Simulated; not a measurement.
# Au2Rb2Br6, PBE: a self-consistent calculation at fixed positions

Program: an electronic-structure code (development build), plane waves with its own PAW datasets. The cell is a known structure type with other elements put in, then strained and with its atoms displaced. It was generated, and needn't be a real material.

## Input

Lengths are in Å, energies in eV and positions fractional. Keys for the starting density, mixing and convergence are left out.

```yaml
crystal:
  lattice:
    - [3.052625, 3.623424, 5.064728]
    - [3.005615, -3.616141, 5.08669]
    - [7.991046, 0.05171, -0.08712]
  atoms:
    - { symbol: Au, position: [0.010707, 0.008562, 0.985451] }
    - { symbol: Au, position: [0.514148, 0.500384, 0.466938] }
    - { symbol: Rb, position: [0.819299, 0.717393, 0.749096] }
    - { symbol: Rb, position: [0.29691, 0.270112, 0.199572] }
    - { symbol: Br, position: [0.209079, 0.866823, 0.180468] }
    - { symbol: Br, position: [0.184359, 0.714879, 0.843312] }
    - { symbol: Br, position: [0.752287, 0.157585, 0.81473] }
    - { symbol: Br, position: [0.801435, 0.256057, 0.208176] }
    - { symbol: Br, position: [0.644335, 0.755949, 0.360773] }
    - { symbol: Br, position: [0.22769, 0.238751, 0.661221] }
kpoints:
  mp_grid: { grid: [3, 3, 3], shift: [0.0, 0.0, 0.5] }
magnetization:
  spin_polarized: false
scf:
  occupations: { method: fermi_dirac }
  lower_state_search: "off"
hamiltonian:
  pseudopotentials: { kind: paw }
  xc: pbe
basis:
  ecutwfc: 420
```

## Result

- Free energy: -49536.0963 eV per cell, -4953.6096 eV per atom (its zero depends on the PAW datasets)
- Energy extrapolated to zero smearing: -49536.0955 eV per cell
- Valence electrons: 98
- k-points at the start of the run: 14
- Spin: not polarised

Electrons near each atom are the smooth valence density's integral over a sphere (radii in Å: Au 1.40, Rb 1.40, Br 1.40). The spheres may overlap, only waves up to 11 Å⁻¹ are summed, and the values aren't ionic charges.

| Atom | Electrons |
|---|---|
| Au 1 | 18.42 |
| Au 2 | 18.14 |
| Rb 3 | 7.49 |
| Rb 4 | 7.48 |
| Br 5 | 6.50 |
| Br 6 | 6.27 |
| Br 7 | 6.27 |
| Br 8 | 6.15 |
| Br 9 | 6.72 |
| Br 10 | 6.13 |

Long-wave Fourier components of the smooth valence density, as its integral over the cell times exp(-iG·r), in electrons:

| h k l | d, Å | Re | Im |
|---|---|---|---|
| 0 0 1 | 6.906 | 5.24 | -1.80 |
| 0 1 0 | 5.923 | 3.54 | -1.58 |
| 1 0 0 | 5.890 | 3.68 | -0.81 |
| 1 1 1 | 5.701 | 1.53 | -0.70 |
| 1 0 1 | 5.348 | 30.1 | 5.77 |
| 0 1 1 | 5.287 | 26.9 | 0.88 |
| 1 1 0 | 5.108 | 27.6 | -1.64 |
| 0 1 -1 | 3.979 | 34.1 | -4.70 |
| 1 0 -1 | 3.934 | 34.3 | -14.6 |
| 1 1 2 | 3.918 | 26.3 | 7.35 |
| 1 -1 0 | 3.619 | 29.9 | -3.26 |
| 1 0 2 | 3.470 | -11.7 | -5.92 |
| 2 1 1 | 3.462 | 28.4 | -11.9 |
| 1 2 1 | 3.459 | 27.7 | -3.67 |

This state isn't known to be the ground state.
